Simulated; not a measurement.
# S2K3CaO8, r2SCAN: a self-consistent calculation at fixed positions

Program: an electronic-structure code (development build), plane waves with its own PAW datasets. The cell is a slab in vacuum. It was generated, and needn't be a real material.

## Input

Lengths are in Å, energies in eV and positions fractional. Keys for the starting density, mixing and convergence are left out.

```yaml
crystal:
  lattice:
    - [5.748119, 0.0, 0.0]
    - [-0.00828, 7.35041, 0.0]
    - [0.0, 0.0, 17.216105]
  atoms:
    - { symbol: S, position: [0.455204, 0.27373, 0.123757] }
    - { symbol: S, position: [0.954257, 0.72186, 0.218512] }
    - { symbol: K, position: [0.459253, 0.823273, 0.122972] }
    - { symbol: K, position: [0.952909, 0.170856, 0.216944] }
    - { symbol: K, position: [0.955206, 0.501354, 0.026641] }
    - { symbol: Ca, position: [0.957641, 0.994451, 0.024989] }
    - { symbol: O, position: [0.453197, 0.486409, 0.121426] }
    - { symbol: O, position: [0.950205, 0.515518, 0.22023] }
    - { symbol: O, position: [0.229816, 0.196379, 0.080393] }
    - { symbol: O, position: [0.454323, 0.199714, 0.208257] }
    - { symbol: O, position: [0.674791, 0.198571, 0.081218] }
    - { symbol: O, position: [0.954162, 0.803158, 0.134515] }
    - { symbol: O, position: [0.175484, 0.801512, 0.261277] }
    - { symbol: O, position: [0.728341, 0.799983, 0.262489] }
kpoints:
  mp_grid: { grid: [3, 3, 1], shift: [0.5, 0.0, 0.0] }
magnetization:
  spin_polarized: false
scf:
  occupations: { method: methfessel_paxton, width: 0.0349 }
  lower_state_search: "off"
hamiltonian:
  pseudopotentials: { kind: paw }
  xc: r2scan
basis:
  ecutwfc: 500
```

## Result

- Free energy: -12810.9490 eV per cell, -915.0678 eV per atom (its zero depends on the PAW datasets)
- Energy extrapolated to zero smearing: -12810.9480 eV per cell
- Valence electrons: 97
- k-points at the start of the run: 5
- Spin: not polarised

Electrons near each atom are the smooth valence density's integral over a sphere (radii in Å: S 1.32, K 1.40, Ca 1.40, O 0.95). The spheres may overlap, only waves up to 11 Å⁻¹ are summed, and the values aren't ionic charges.

| Atom | Electrons |
|---|---|
| S 1 | 8.50 |
| S 2 | 8.57 |
| K 3 | 7.86 |
| K 4 | 7.84 |
| K 5 | 7.80 |
| Ca 6 | 8.33 |
| O 7 | 5.79 |
| O 8 | 5.86 |
| O 9 | 5.82 |
| O 10 | 5.78 |
| O 11 | 5.86 |
| O 12 | 5.87 |
| O 13 | 5.75 |
| O 14 | 5.72 |

Long-wave Fourier components of the smooth valence density, as its integral over the cell times exp(-iG·r), in electrons:

| h k l | d, Å | Re | Im |
|---|---|---|---|
| 0 0 1 | 17.216 | 51.7 | -65.6 |
| 0 0 2 | 8.608 | -12.6 | -48.9 |
| 0 1 0 | 7.350 | 5.95 | 0.92 |
| 0 1 1 | 6.760 | 7.10 | -10.5 |
| 0 1 -1 | 6.760 | -1.53 | -3.38 |
| 1 0 0 | 5.748 | 14.3 | 4.46 |
| 0 0 3 | 5.739 | -13.6 | -5.01 |
| 0 1 2 | 5.590 | -7.17 | -11.8 |
| 0 1 -2 | 5.590 | 7.10 | -9.20 |
| 1 0 1 | 5.452 | 8.38 | -4.87 |
| 1 0 -1 | 5.452 | 3.74 | 8.23 |
| 1 0 2 | 4.780 | -1.62 | 3.59 |
| 1 0 -2 | 4.780 | 0.60 | -4.84 |
| 1 -1 0 | 4.530 | 3.94 | -9.99 |

This state isn't known to be the ground state.
